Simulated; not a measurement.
# Ge4Ba4Pt4, r2SCAN: a self-consistent calculation at fixed positions

Program: an electronic-structure code (development build), plane waves with its own PAW datasets. The cell matches entry 1527354 of the Crystallography Open Database, at 0.983 times its volume per atom.

## Input

Lengths are in Å, energies in eV and positions fractional. Keys for the starting density, mixing and convergence are left out.

```yaml
crystal:
  lattice:
    - [6.70934738, 0.0, 0.0]
    - [0.0, 6.70934738, 0.0]
    - [0.0, 0.0, 6.70934738]
  atoms:
    - { symbol: Ge, position: [0.844, 0.844, 0.844] }
    - { symbol: Ge, position: [0.656, 0.156, 0.344] }
    - { symbol: Ge, position: [0.344, 0.656, 0.156] }
    - { symbol: Ge, position: [0.156, 0.344, 0.656] }
    - { symbol: Ba, position: [0.138, 0.138, 0.138] }
    - { symbol: Ba, position: [0.362, 0.862, 0.638] }
    - { symbol: Ba, position: [0.638, 0.362, 0.862] }
    - { symbol: Ba, position: [0.862, 0.638, 0.362] }
    - { symbol: Pt, position: [0.41, 0.41, 0.41] }
    - { symbol: Pt, position: [0.09, 0.59, 0.91] }
    - { symbol: Pt, position: [0.91, 0.09, 0.59] }
    - { symbol: Pt, position: [0.59, 0.91, 0.09] }
kpoints:
  mp_grid: { grid: [3, 3, 3], shift: [0.0, 0.0, 0.0] }
magnetization:
  spin_polarized: false
scf:
  occupations: { method: methfessel_paxton, width: 0.1208 }
  lower_state_search: "off"
hamiltonian:
  pseudopotentials: { kind: paw }
  xc: r2scan
basis:
  ecutwfc: 500
```

## Result

- Free energy: -91228.7310 eV per cell, -7602.3943 eV per atom (its zero depends on the PAW datasets)
- Energy extrapolated to zero smearing: -91228.7314 eV per cell
- Valence electrons: 168
- k-points at the start of the run: 4
- Spin: not polarised

Electrons near each atom are the smooth valence density's integral over a sphere (radii in Å: Ge 1.40, Ba 1.40, Pt 1.40). The spheres may overlap, only waves up to 11 Å⁻¹ are summed, and the values aren't ionic charges.

| Atom | Electrons |
|---|---|
| Ge 1 | 13.28 |
| Ge 2 | 13.28 |
| Ge 3 | 13.28 |
| Ge 4 | 13.28 |
| Ba 5 | 7.38 |
| Ba 6 | 7.38 |
| Ba 7 | 7.38 |
| Ba 8 | 7.38 |
| Pt 9 | 17.21 |
| Pt 10 | 17.21 |
| Pt 11 | 17.21 |
| Pt 12 | 17.21 |

Long-wave Fourier components of the smooth valence density, as its integral over the cell times exp(-iG·r), in electrons:

| h k l | d, Å | Re | Im |
|---|---|---|---|
| 0 1 1 | 4.744 | 0.00 | 36.3 |
| 0 1 -1 | 4.744 | 0.00 | 36.3 |
| 1 0 1 | 4.744 | 0.00 | 36.3 |
| 1 0 -1 | 4.744 | 0.00 | -36.3 |
| 1 1 0 | 4.744 | 0.00 | 36.3 |
| 1 -1 0 | 4.744 | 0.00 | 36.3 |
| 1 1 1 | 3.874 | -18.9 | -8.22 |
| 1 1 -1 | 3.874 | -18.9 | 8.22 |
| 1 -1 1 | 3.874 | -18.9 | 8.22 |
| 1 -1 -1 | 3.874 | -18.9 | -8.22 |
| 0 0 2 | 3.355 | 2.14 | 0.00 |
| 0 2 0 | 3.355 | 2.14 | 0.00 |
| 2 0 0 | 3.355 | 2.14 | 0.00 |
| 0 1 2 | 3.001 | 0.00 | -22.2 |

This state isn't known to be the ground state.
